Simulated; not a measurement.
# NiCl2O2H4, r2SCAN: a self-consistent calculation at fixed positions

Program: an electronic-structure code (development build), plane waves with its own PAW datasets. The cell is a known structure type with other elements put in, at an estimated volume. It was generated, and needn't be a real material.

## Input

Lengths are in Å, energies in eV and positions fractional. Keys for the starting density, mixing and convergence are left out.

```yaml
crystal:
  lattice:
    - [3.64965897, 4.22311291, 0.0]
    - [3.64965897, -4.22311291, 0.0]
    - [0.56138299, 0.0, -3.56052366]
  atoms:
    - { symbol: Ni, position: [0.0, 0.0, 0.0], spin: 2.0 }
    - { symbol: Cl, position: [0.2441, 0.2441, 0.4297], spin: 0.0 }
    - { symbol: Cl, position: [0.7559, 0.7559, 0.5703], spin: 0.0 }
    - { symbol: O, position: [0.2363, 0.7637, 0.0], spin: 0.0 }
    - { symbol: O, position: [0.7637, 0.2363, 0.0], spin: 0.0 }
    - { symbol: H, position: [0.390414, 0.770499, 0.852232], spin: 0.0 }
    - { symbol: H, position: [0.229501, 0.609586, 0.147768], spin: 0.0 }
    - { symbol: H, position: [0.609586, 0.229501, 0.147768], spin: 0.0 }
    - { symbol: H, position: [0.770499, 0.390414, 0.852232], spin: 0.0 }
kpoints:
  mp_grid: { grid: [4, 4, 5], shift: [0.0, 0.0, 0.0] }
magnetization:
  spin_polarized: true
scf:
  occupations: { method: fermi_dirac, width: 0.0135 }
hamiltonian:
  pseudopotentials: { kind: paw }
  xc: r2scan
basis:
  ecutwfc: 500
```

## Result

- Free energy: -9217.3405 eV per cell, -1024.1489 eV per atom (its zero depends on the PAW datasets)
- Energy extrapolated to zero smearing: -9217.3405 eV per cell
- Valence electrons: 48
- k-points at the start of the run: 27
- Spin: collinear
- Total spin moment of the cell: about 2.0 μB

Electrons near each atom are the smooth valence density's integral over a sphere (radii in Å: Ni 1.38, Cl 1.28, O 0.95, H 0.66). The spheres may overlap, only waves up to 11 Å⁻¹ are summed, and the values aren't ionic charges. The spin moments are the program's own, from other spheres that don't overlap.

| Atom | Electrons | Spin moment, μB |
|---|---|---|
| Ni 1 | 17.22 | 1.64 |
| Cl 2 | 6.24 | 0.09 |
| Cl 3 | 6.24 | 0.09 |
| O 4 | 6.07 | 0.01 |
| O 5 | 6.07 | 0.01 |
| H 6 | 1.07 | 0.00 |
| H 7 | 1.07 | 0.00 |
| H 8 | 1.07 | 0.00 |
| H 9 | 1.07 | 0.00 |

Long-wave Fourier components of the smooth valence density, as its integral over the cell times exp(-iG·r), in electrons:

| h k l | d, Å | Re | Im |
|---|---|---|---|
| 0 1 0 | 5.484 | 16.6 | 0.00 |
| 1 0 0 | 5.484 | 16.6 | 0.00 |
| 1 -1 0 | 4.223 | 12.8 | 0.00 |
| 1 1 0 | 3.605 | 16.9 | 0.00 |
| 0 0 1 | 3.561 | 17.8 | 0.00 |
| 0 1 1 | 3.162 | 10.3 | 0.00 |
| 1 0 1 | 3.162 | 10.3 | 0.00 |
| 1 0 -1 | 2.837 | 16.3 | 0.00 |
| 0 1 -1 | 2.837 | 16.3 | 0.00 |
| 1 1 1 | 2.757 | 28.4 | 0.00 |
| 0 2 0 | 2.742 | -2.38 | 0.00 |
| 2 0 0 | 2.742 | -2.38 | 0.00 |
| 1 -1 1 | 2.722 | -1.81 | 0.00 |
| 1 -1 -1 | 2.722 | -1.81 | 0.00 |

This state isn't known to be the ground state.
